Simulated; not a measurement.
# In2Co4, r2SCAN with spin-orbit coupling: a self-consistent calculation at fixed positions

Program: an electronic-structure code (development build), plane waves with its own PAW datasets. The cell is a known structure type with other elements put in, then strained and with its atoms displaced. It was generated, and needn't be a real material.

## Input

Lengths are in Å, energies in eV and positions fractional. Keys for the starting density, mixing and convergence are left out.

```yaml
crystal:
  lattice:
    - [-0.00132, 3.599316, 3.597412]
    - [3.587622, 0.003759, 3.592333]
    - [3.581065, 3.58768, 0.010316]
  atoms:
    - { symbol: In, position: [0.005574, 0.997829, 0.005792] }
    - { symbol: In, position: [0.238245, 0.242424, 0.245213] }
    - { symbol: Co, position: [0.625889, 0.650602, 0.6148] }
    - { symbol: Co, position: [0.104271, 0.633802, 0.617412] }
    - { symbol: Co, position: [0.637219, 0.625262, 0.116181] }
    - { symbol: Co, position: [0.612279, 0.124372, 0.634359] }
kpoints:
  mp_grid: { grid: [4, 4, 4], shift: [0.0, 0.0, 0.0] }
magnetization:
  noncollinear: true
  spin_orbit: true
scf:
  occupations: { method: fermi_dirac }
hamiltonian:
  pseudopotentials: { kind: paw_fr }
  xc: r2scan
basis:
  ecutwfc: 500
```

## Result

- Free energy: -31721.5431 eV per cell, -5286.9238 eV per atom (its zero depends on the PAW datasets)
- Energy extrapolated to zero smearing: -31721.3273 eV per cell
- Valence electrons: 94
- k-points at the start of the run: 36
- Spin: spinor wavefunctions, with every site's spin moment under 0.01 μB

Electrons near each atom are the smooth valence density's integral over a sphere (radii in Å: In 1.40, Co 1.39). The spheres may overlap, only waves up to 11 Å⁻¹ are summed, and the values aren't ionic charges.

| Atom | Electrons |
|---|---|
| In 1 | 11.40 |
| In 2 | 11.40 |
| Co 3 | 16.63 |
| Co 4 | 16.64 |
| Co 5 | 16.64 |
| Co 6 | 16.64 |

Long-wave Fourier components of the smooth valence density, as its integral over the cell times exp(-iG·r), in electrons:

| h k l | d, Å | Re | Im |
|---|---|---|---|
| 1 0 0 | 4.151 | -8.86 | 12.0 |
| 1 1 1 | 4.149 | -10.0 | -13.8 |
| 0 1 0 | 4.143 | -8.02 | 13.1 |
| 0 0 1 | 4.133 | -10.5 | 10.5 |
| 1 0 1 | 3.592 | -1.02 | -1.72 |
| 1 1 0 | 3.590 | -5.47 | -1.09 |
| 0 1 1 | 3.585 | -1.40 | -0.85 |
| 2 1 1 | 2.544 | 13.0 | -0.73 |
| 1 -1 0 | 2.540 | 12.9 | -2.23 |
| 1 2 1 | 2.538 | 13.0 | 4.13 |
| 1 0 -1 | 2.535 | 12.8 | 1.64 |
| 1 1 2 | 2.534 | 12.5 | 2.18 |
| 0 1 -1 | 2.534 | 12.4 | -3.37 |
| 2 0 1 | 2.169 | 14.4 | 22.7 |

A later search on this cell and these settings reached a lower state, so the state above isn't the ground state.
